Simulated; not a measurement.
# CsCdCl3, r2SCAN: a self-consistent calculation at fixed positions

Program: an electronic-structure code (development build), plane waves with its own PAW datasets. The cell is strained, with displaced atoms. It was generated, and needn't be a real material.

## Input

Lengths are in Å, energies in eV and positions fractional. Keys for the starting density, mixing and convergence are left out.

```yaml
crystal:
  lattice:
    - [5.247898, -0.001889, -0.00856]
    - [-0.001889, 5.24385, 0.007128]
    - [-0.00856, 0.007128, 5.232827]
  atoms:
    - { symbol: Cs, position: [0.009211, 0.960842, 0.00272] }
    - { symbol: Cd, position: [0.454134, 0.521439, 0.444705] }
    - { symbol: Cl, position: [0.046039, 0.493325, 0.549712] }
    - { symbol: Cl, position: [0.526696, 0.074728, 0.559953] }
    - { symbol: Cl, position: [0.50341, 0.514312, 0.995974] }
kpoints:
  mp_grid: { grid: [4, 4, 4], shift: [0.0, 0.0, 0.0] }
magnetization:
  spin_polarized: false
scf:
  occupations: { method: tetrahedron }
  lower_state_search: "off"
hamiltonian:
  pseudopotentials: { kind: paw }
  xc: r2scan
basis:
  ecutwfc: 500
```

## Result

- Free energy: -17212.6105 eV per cell, -3442.5221 eV per atom (its zero depends on the PAW datasets)
- Valence electrons: 50
- k-points at the start of the run: 36
- Spin: not polarised

Electrons near each atom are the smooth valence density's integral over a sphere (radii in Å: Cs 1.40, Cd 1.40, Cl 1.28). The spheres may overlap, only waves up to 11 Å⁻¹ are summed, and the values aren't ionic charges.

| Atom | Electrons |
|---|---|
| Cs 1 | 6.68 |
| Cd 2 | 18.84 |
| Cl 3 | 6.35 |
| Cl 4 | 6.26 |
| Cl 5 | 6.28 |

Long-wave Fourier components of the smooth valence density, as its integral over the cell times exp(-iG·r), in electrons:

| h k l | d, Å | Re | Im |
|---|---|---|---|
| 1 0 0 | 5.248 | -16.2 | -5.78 |
| 0 1 0 | 5.244 | -17.3 | 1.44 |
| 0 0 1 | 5.233 | -15.1 | -1.95 |
| 1 0 -1 | 3.712 | 14.6 | -0.02 |
| 1 -1 0 | 3.711 | 13.6 | 5.38 |
| 0 1 1 | 3.709 | 15.7 | 6.70 |
| 1 1 0 | 3.708 | 15.5 | 6.47 |
| 1 0 1 | 3.699 | 11.9 | 8.90 |
| 0 1 -1 | 3.699 | 12.6 | -3.39 |
| 1 -1 -1 | 3.033 | -0.56 | 0.47 |
| 1 1 -1 | 3.026 | 0.32 | 2.00 |
| 1 1 1 | 3.025 | -0.36 | -11.3 |
| 1 -1 1 | 3.021 | 3.19 | -12.5 |
| 2 0 0 | 2.624 | 20.2 | 3.81 |

This state isn't known to be the ground state.
